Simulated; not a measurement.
# LuO6RuBa2, r2SCAN: a self-consistent calculation at fixed positions

Program: an electronic-structure code (development build), plane waves with its own PAW datasets. The cell is strained, with displaced atoms. It was generated, and needn't be a real material.

## Input

Lengths are in Å, energies in eV and positions fractional. Keys for the starting density, mixing and convergence are left out.

```yaml
crystal:
  lattice:
    - [-0.008947, 4.071588, 4.126766]
    - [4.107221, 0.015396, 4.102423]
    - [4.146987, 4.087011, -0.02437]
  atoms:
    - { symbol: Lu, position: [0.00135, 0.994647, 0.006465] }
    - { symbol: O, position: [0.743771, 0.23505, 0.271282] }
    - { symbol: O, position: [0.249473, 0.731991, 0.289792] }
    - { symbol: O, position: [0.240473, 0.774447, 0.698377] }
    - { symbol: O, position: [0.730113, 0.25407, 0.761665] }
    - { symbol: O, position: [0.215348, 0.332646, 0.71732] }
    - { symbol: O, position: [0.750729, 0.714958, 0.284234] }
    - { symbol: Ru, position: [0.488487, 0.495847, 0.521146] }
    - { symbol: Ba, position: [0.267658, 0.197816, 0.31345] }
    - { symbol: Ba, position: [0.726514, 0.735225, 0.794171] }
kpoints:
  mp_grid: { grid: [4, 4, 4], shift: [0.0, 0.5, 0.5] }
magnetization:
  spin_polarized: false
scf:
  occupations: { method: methfessel_paxton, width: 0.016 }
  lower_state_search: "off"
hamiltonian:
  pseudopotentials: { kind: paw }
  xc: r2scan
basis:
  ecutwfc: 500
```

## Result

- Free energy: -35984.3539 eV per cell, -3598.4354 eV per atom (its zero depends on the PAW datasets)
- Energy extrapolated to zero smearing: -35984.3538 eV per cell
- Valence electrons: 97
- k-points at the start of the run: 32
- Spin: not polarised

Electrons near each atom are the smooth valence density's integral over a sphere (radii in Å: Lu 1.40, O 0.95, Ru 1.40, Ba 1.40). The spheres may overlap, only waves up to 11 Å⁻¹ are summed, and the values aren't ionic charges.

| Atom | Electrons |
|---|---|
| Lu 1 | 23.34 |
| O 2 | 5.71 |
| O 3 | 5.75 |
| O 4 | 5.79 |
| O 5 | 5.74 |
| O 6 | 5.78 |
| O 7 | 5.71 |
| Ru 8 | 16.03 |
| Ba 9 | 7.47 |
| Ba 10 | 7.40 |

Long-wave Fourier components of the smooth valence density, as its integral over the cell times exp(-iG·r), in electrons:

| h k l | d, Å | Re | Im |
|---|---|---|---|
| 0 0 1 | 4.776 | 2.05 | 0.86 |
| 1 0 0 | 4.752 | 7.48 | -0.96 |
| 1 1 1 | 4.739 | 6.64 | -0.03 |
| 0 1 0 | 4.715 | 6.49 | 1.16 |
| 0 1 1 | 4.131 | 31.1 | -3.53 |
| 1 1 0 | 4.127 | 31.9 | 0.98 |
| 1 0 1 | 4.072 | 31.1 | 5.11 |
| 1 0 -1 | 2.937 | 23.3 | 6.12 |
| 1 1 2 | 2.911 | 23.6 | -5.59 |
| 1 2 1 | 2.902 | 24.4 | 1.62 |
| 2 1 1 | 2.898 | 23.4 | 0.19 |
| 0 1 -1 | 2.898 | 23.5 | 4.22 |
| 1 -1 0 | 2.889 | 22.1 | -0.36 |
| 0 1 2 | 2.501 | 9.07 | 1.85 |

This state isn't known to be the ground state.
